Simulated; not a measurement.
# TlSi, PBE0 with spin-orbit coupling: a self-consistent calculation at fixed positions

Program: an electronic-structure code (development build), plane waves with its own PAW datasets. The cell is a known structure type with other elements put in, then strained and with its atoms displaced. It was generated, and needn't be a real material.

## Input

Lengths are in Å, energies in eV and positions fractional. Keys for the starting density, mixing and convergence are left out.

```yaml
crystal:
  lattice:
    - [3.678254, -0.003511, 0.032203]
    - [-0.003511, 3.65978, -0.017175]
    - [0.032203, -0.017175, 3.588067]
  atoms:
    - { symbol: Tl, position: [0.954939, 0.953282, 0.990957] }
    - { symbol: Si, position: [0.519101, 0.528715, 0.525049] }
kpoints:
  mp_grid: { grid: [3, 3, 3], shift: [0, 0, 0] }
magnetization:
  noncollinear: true
  spin_orbit: true
scf:
  occupations: { method: fermi_dirac }
hamiltonian:
  pseudopotentials: { kind: paw_fr }
  xc: pbe0
basis:
  ecutwfc: 420
```

## Result

The hybrid ran on the mesh above. Its free energy and density were then corrected to a 5×5×5 mesh, by adding the change that a PBE run showed between the two meshes.

- Free energy: -12088.5695 eV per cell, -6044.2848 eV per atom (its zero depends on the PAW datasets)
- Valence electrons: 17
- k-points at the start of the run: 14
- Spin: spinor wavefunctions, with every site's spin moment under 0.01 μB

Electrons near each atom are the smooth valence density's integral over a sphere (radii in Å: Tl 1.40, Si 1.40). The spheres may overlap, only waves up to 11 Å⁻¹ are summed, and the values aren't ionic charges.

| Atom | Electrons |
|---|---|
| Tl 1 | 11.30 |
| Si 2 | 2.80 |

Long-wave Fourier components of the smooth valence density, as its integral over the cell times exp(-iG·r), in electrons:

| h k l | d, Å | Re | Im |
|---|---|---|---|
| 1 0 0 | 3.678 | 6.42 | 2.51 |
| 0 1 0 | 3.660 | 6.39 | 2.68 |
| 0 0 1 | 3.587 | 6.66 | 0.70 |
| 1 -1 0 | 2.596 | 6.37 | -0.02 |
| 1 1 0 | 2.592 | 5.34 | 2.99 |
| 1 0 1 | 2.591 | 5.96 | 1.78 |
| 0 1 -1 | 2.574 | 6.10 | 1.33 |
| 0 1 1 | 2.550 | 5.77 | 1.78 |
| 1 0 -1 | 2.546 | 5.98 | 1.29 |
| 1 -1 1 | 2.123 | 4.15 | 0.20 |
| 1 1 1 | 2.107 | 3.32 | 2.50 |
| 1 1 -1 | 2.095 | 3.54 | 2.06 |
| 1 -1 -1 | 2.084 | 4.04 | -0.29 |
| 2 0 0 | 1.839 | 2.62 | 1.72 |

This state isn't known to be the ground state.
